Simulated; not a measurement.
# O6Rb2Na4B2, a composed functional: a self-consistent calculation at fixed positions

Program: an electronic-structure code (development build), plane waves with its own PAW datasets. The cell is disordered. It was generated, and needn't be a real material.

## Input

Lengths are in Å, energies in eV and positions fractional. Keys for the starting density, mixing and convergence are left out.

```yaml
crystal:
  lattice:
    - [6.420919, 1.059279, 1.644097]
    - [0.377687, 5.447492, -1.188732]
    - [0.364612, -0.200272, 6.02307]
  atoms:
    - { symbol: O, position: [0.273035, 0.856182, 0.912991] }
    - { symbol: O, position: [0.337761, 0.924926, 0.656129] }
    - { symbol: O, position: [0.357977, 0.247287, 0.264095] }
    - { symbol: O, position: [0.588395, 0.187786, 0.05018] }
    - { symbol: Rb, position: [0.626149, 0.663877, 0.188716] }
    - { symbol: Rb, position: [0.138849, 0.467128, 0.762603] }
    - { symbol: O, position: [0.172416, 0.594094, 0.178178] }
    - { symbol: O, position: [0.2839, 0.553903, 0.371619] }
    - { symbol: Na, position: [0.051025, 0.250034, 0.198094] }
    - { symbol: Na, position: [0.680524, 0.848657, 0.723397] }
    - { symbol: Na, position: [0.078691, 0.943249, 0.495701] }
    - { symbol: Na, position: [0.644393, 0.345994, 0.561848] }
    - { symbol: B, position: [0.80076, 0.228686, 0.830114] }
    - { symbol: B, position: [0.774995, 0.064523, 0.165872] }
kpoints:
  mp_grid: { grid: [3, 4, 4], shift: [0.0, 0.0, 0.0] }
magnetization:
  spin_polarized: false
scf:
  occupations: { method: fermi_dirac, width: 0.0638 }
  lower_state_search: "off"
hamiltonian:
  pseudopotentials: { kind: paw }
  xc: { exchange: rpbe, correlation: pbe }
basis:
  ecutwfc: 420
```

## Result

- Free energy: -16213.6122 eV per cell, -1158.1152 eV per atom (its zero depends on the PAW datasets)
- Energy extrapolated to zero smearing: -16213.5727 eV per cell
- Valence electrons: 96
- k-points at the start of the run: 26
- Spin: not polarised

Electrons near each atom are the smooth valence density's integral over a sphere (radii in Å: O 0.95, Rb 1.40, Na 1.40, B 1.15). The spheres may overlap, only waves up to 11 Å⁻¹ are summed, and the values aren't ionic charges.

| Atom | Electrons |
|---|---|
| O 1 | 5.46 |
| O 2 | 5.51 |
| O 3 | 5.52 |
| O 4 | 5.66 |
| Rb 5 | 7.62 |
| Rb 6 | 7.62 |
| O 7 | 5.53 |
| O 8 | 5.54 |
| Na 9 | 8.62 |
| Na 10 | 8.44 |
| Na 11 | 8.61 |
| Na 12 | 8.48 |
| B 13 | 2.59 |
| B 14 | 2.50 |

Long-wave Fourier components of the smooth valence density, as its integral over the cell times exp(-iG·r), in electrons:

| h k l | d, Å | Re | Im |
|---|---|---|---|
| 1 0 0 | 6.195 | -3.22 | -10.6 |
| 0 0 1 | 5.485 | -3.45 | -4.83 |
| 0 1 0 | 5.243 | 0.99 | -2.88 |
| 1 0 1 | 5.091 | -8.49 | -0.93 |
| 1 1 0 | 4.630 | 5.51 | 1.59 |
| 0 1 -1 | 4.555 | 9.45 | -12.1 |
| 1 -1 1 | 3.797 | -3.61 | -2.51 |
| 1 -1 0 | 3.575 | -4.93 | 5.33 |
| 1 1 -1 | 3.554 | -13.6 | 1.94 |
| 1 0 -1 | 3.535 | 6.37 | 5.23 |
| 1 1 1 | 3.523 | -6.40 | -1.40 |
| 0 1 1 | 3.315 | -11.4 | 8.36 |
| 2 0 1 | 3.227 | 0.49 | -7.62 |
| 2 0 0 | 3.098 | -12.0 | -24.7 |

This state isn't known to be the ground state.
